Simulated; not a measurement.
# O6Ba2YRu, a composed functional: a self-consistent calculation at fixed positions

Program: an electronic-structure code (development build), plane waves with its own PAW datasets. The cell matches entry 1529601 of the Crystallography Open Database, at 1.018 times its volume per atom.

## Input

Lengths are in Å, energies in eV and positions fractional. Keys for the starting density, mixing and convergence are left out.

```yaml
crystal:
  lattice:
    - [0.0, 4.19378, 4.19378]
    - [4.19378, 0.0, 4.19378]
    - [4.19378, 4.19378, 0.0]
  atoms:
    - { symbol: O, position: [0.7343, 0.2657, 0.2657] }
    - { symbol: O, position: [0.2657, 0.7343, 0.2657] }
    - { symbol: O, position: [0.2657, 0.7343, 0.7343] }
    - { symbol: O, position: [0.7343, 0.2657, 0.7343] }
    - { symbol: O, position: [0.2657, 0.2657, 0.7343] }
    - { symbol: O, position: [0.7343, 0.7343, 0.2657] }
    - { symbol: Ba, position: [0.25, 0.25, 0.25] }
    - { symbol: Ba, position: [0.75, 0.75, 0.75] }
    - { symbol: "Y", position: [0.0, 0.0, 0.0] }
    - { symbol: Ru, position: [0.5, 0.5, 0.5] }
kpoints:
  mp_grid: { grid: [4, 4, 4], shift: [0.0, 0.0, 0.0] }
magnetization:
  spin_polarized: false
scf:
  occupations: { method: fermi_dirac }
  lower_state_search: "off"
hamiltonian:
  pseudopotentials: { kind: paw }
  xc: { exchange: { rpbe: 0.31, slater: 0.69 }, correlation: pbe }
basis:
  ecutwfc: 420
```

## Result

- Free energy: -24430.3452 eV per cell, -2443.0345 eV per atom (its zero depends on the PAW datasets)
- Energy extrapolated to zero smearing: -24430.2290 eV per cell
- Valence electrons: 83
- k-points at the start of the run: 8
- Spin: not polarised

Electrons near each atom are the smooth valence density's integral over a sphere (radii in Å: O 0.95, Ba 1.40, Y 1.40, Ru 1.40). The spheres may overlap, only waves up to 11 Å⁻¹ are summed, and the values aren't ionic charges.

| Atom | Electrons |
|---|---|
| O 1 | 5.62 |
| O 2 | 5.62 |
| O 3 | 5.62 |
| O 4 | 5.62 |
| O 5 | 5.62 |
| O 6 | 5.62 |
| Ba 7 | 7.34 |
| Ba 8 | 7.34 |
| Y 9 | 9.22 |
| Ru 10 | 15.85 |

Long-wave Fourier components of the smooth valence density, as its integral over the cell times exp(-iG·r), in electrons:

| h k l | d, Å | Re | Im |
|---|---|---|---|
| 0 0 1 | 4.843 | -8.02 | 0.00 |
| 0 1 0 | 4.843 | -8.02 | 0.00 |
| 1 0 0 | 4.843 | -8.02 | 0.00 |
| 1 1 1 | 4.843 | -8.02 | 0.00 |
| 0 1 1 | 4.194 | 18.7 | 0.00 |
| 1 0 1 | 4.194 | 18.7 | 0.00 |
| 1 1 0 | 4.194 | 18.7 | 0.00 |
| 0 1 -1 | 2.966 | 12.6 | 0.00 |
| 1 0 -1 | 2.966 | 12.6 | 0.00 |
| 1 1 2 | 2.966 | 12.6 | 0.00 |
| 1 -1 0 | 2.966 | 12.6 | 0.00 |
| 1 2 1 | 2.966 | 12.6 | 0.00 |
| 2 1 1 | 2.966 | 12.6 | 0.00 |
| 1 1 -1 | 2.529 | -2.90 | 0.00 |

This state isn't known to be the ground state.
